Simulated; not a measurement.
# PbPd2, r2SCAN: a self-consistent calculation at fixed positions

Program: an electronic-structure code (development build), plane waves with its own PAW datasets. The cell is a crystal's, with a point defect. It was generated, and needn't be a real material.

## Input

Lengths are in Å, energies in eV and positions fractional. Keys for the starting density, mixing and convergence are left out.

```yaml
crystal:
  lattice:
    - [0.010002, 3.440058, 3.406426]
    - [3.447917, 0.045095, 3.371333]
    - [3.430018, 3.387067, 0.062993]
  atoms:
    - { symbol: Pb, position: [0.014657, 0.014813, 0.009849] }
    - { symbol: Pd, position: [0.29055, 0.194314, 0.279195] }
    - { symbol: Pd, position: [0.785093, 0.700272, 0.796594] }
kpoints:
  mp_grid: { grid: [5, 5, 5], shift: [0.0, 0.0, 0.0] }
magnetization:
  spin_polarized: false
scf:
  occupations: { method: fermi_dirac, width: 0.0259 }
  lower_state_search: "off"
hamiltonian:
  pseudopotentials: { kind: paw }
  xc: r2scan
basis:
  ecutwfc: 500
```

## Result

- Free energy: -25891.7029 eV per cell, -8630.5676 eV per atom (its zero depends on the PAW datasets)
- Energy extrapolated to zero smearing: -25891.7006 eV per cell
- Valence electrons: 50
- k-points at the start of the run: 63
- Spin: not polarised

Electrons near each atom are the smooth valence density's integral over a sphere (radii in Å: Pb 1.40, Pd 1.40). The spheres may overlap, only waves up to 11 Å⁻¹ are summed, and the values aren't ionic charges.

| Atom | Electrons |
|---|---|
| Pb 1 | 12.01 |
| Pd 2 | 17.06 |
| Pd 3 | 17.08 |

Long-wave Fourier components of the smooth valence density, as the integral over the cell of the density times exp(-iG·r), in electrons:

| h k l | d, Å | Re | Im |
|---|---|---|---|
| 1 1 1 | 3.965 | 7.59 | -2.07 |
| 1 0 0 | 3.949 | 8.89 | -0.76 |
| 0 1 0 | 3.894 | 9.73 | -0.69 |
| 0 0 1 | 3.866 | 10.7 | -0.93 |
| 0 1 1 | 3.434 | -17.1 | -3.72 |
| 1 0 1 | 3.390 | -14.3 | 10.4 |
| 1 1 0 | 3.356 | -17.0 | -3.92 |
| 2 1 1 | 2.421 | 23.2 | -9.04 |
| 1 -1 0 | 2.415 | 21.8 | -10.3 |
| 1 2 1 | 2.410 | 24.0 | 1.62 |
| 1 1 2 | 2.409 | 23.0 | -8.79 |
| 1 0 -1 | 2.390 | 24.5 | -0.17 |
| 0 1 -1 | 2.351 | 21.1 | 9.81 |
| 1 2 2 | 2.073 | 6.15 | -1.89 |

This state isn't known to be the ground state.
